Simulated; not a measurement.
# Lu6SIn2, r2SCAN: a self-consistent calculation at fixed positions

Program: an electronic-structure code (development build), plane waves with its own PAW datasets. The cell is a known structure type with other elements put in, at an estimated volume. It was generated, and needn't be a real material.

## Input

Lengths are in Å, energies in eV and positions fractional. Keys for the starting density, mixing and convergence are left out.

```yaml
crystal:
  lattice:
    - [3.985389, 6.902895, 0.0]
    - [-3.985389, 6.902895, 0.0]
    - [0.0, 0.0, 4.282222]
  atoms:
    - { symbol: Lu, position: [0.2407, 0.7593, 0.0] }
    - { symbol: Lu, position: [0.7593, 0.0, 0.0] }
    - { symbol: Lu, position: [0.0, 0.2407, 0.0] }
    - { symbol: S, position: [0.0, 0.0, 0.5] }
    - { symbol: Lu, position: [0.6041, 0.3959, 0.5] }
    - { symbol: Lu, position: [0.3959, 0.0, 0.5] }
    - { symbol: Lu, position: [0.0, 0.6041, 0.5] }
    - { symbol: In, position: [0.3333, 0.3334, 0.0] }
    - { symbol: In, position: [0.6667, 0.6666, 0.0] }
kpoints:
  mp_grid: { grid: [3, 3, 4], shift: [0.0, 0.0, 0.0] }
magnetization:
  spin_polarized: false
scf:
  occupations: { method: fermi_dirac }
  lower_state_search: "off"
hamiltonian:
  pseudopotentials: { kind: paw }
  xc: r2scan
basis:
  ecutwfc: 500
```

## Result

- Free energy: -100596.6858 eV per cell, -11177.4095 eV per atom (its zero depends on the PAW datasets)
- Energy extrapolated to zero smearing: -100596.4976 eV per cell
- Valence electrons: 182
- k-points at the start of the run: 12
- Spin: not polarised

Electrons near each atom are the smooth valence density's integral over a sphere (radii in Å: Lu 1.40, S 1.32, In 1.40). The spheres may overlap, only waves up to 11 Å⁻¹ are summed, and the values aren't ionic charges.

| Atom | Electrons |
|---|---|
| Lu 1 | 22.87 |
| Lu 2 | 22.87 |
| Lu 3 | 22.87 |
| S 4 | 5.38 |
| Lu 5 | 22.74 |
| Lu 6 | 22.74 |
| Lu 7 | 22.74 |
| In 8 | 11.63 |
| In 9 | 11.63 |

Long-wave Fourier components of the smooth valence density, as its integral over the cell times exp(-iG·r), in electrons:

| h k l | d, Å | Re | Im |
|---|---|---|---|
| 0 1 0 | 6.903 | 5.60 | 0.00 |
| 1 0 0 | 6.903 | 5.61 | 0.00 |
| 1 1 0 | 6.903 | 5.61 | 0.00 |
| 0 0 1 | 4.282 | 15.8 | 0.00 |
| 1 -1 0 | 3.985 | -21.0 | -5.89 |
| 1 2 0 | 3.985 | -21.0 | -5.89 |
| 2 1 0 | 3.985 | -21.0 | 5.89 |
| 0 1 1 | 3.639 | 20.1 | 0.00 |
| 0 1 -1 | 3.639 | 20.1 | 0.00 |
| 1 0 1 | 3.639 | 20.1 | 0.00 |
| 1 0 -1 | 3.639 | 20.1 | 0.00 |
| 1 1 1 | 3.639 | 20.1 | 0.00 |
| 1 1 -1 | 3.639 | 20.1 | 0.00 |
| 0 2 0 | 3.451 | 4.48 | 0.00 |

This state isn't known to be the ground state.
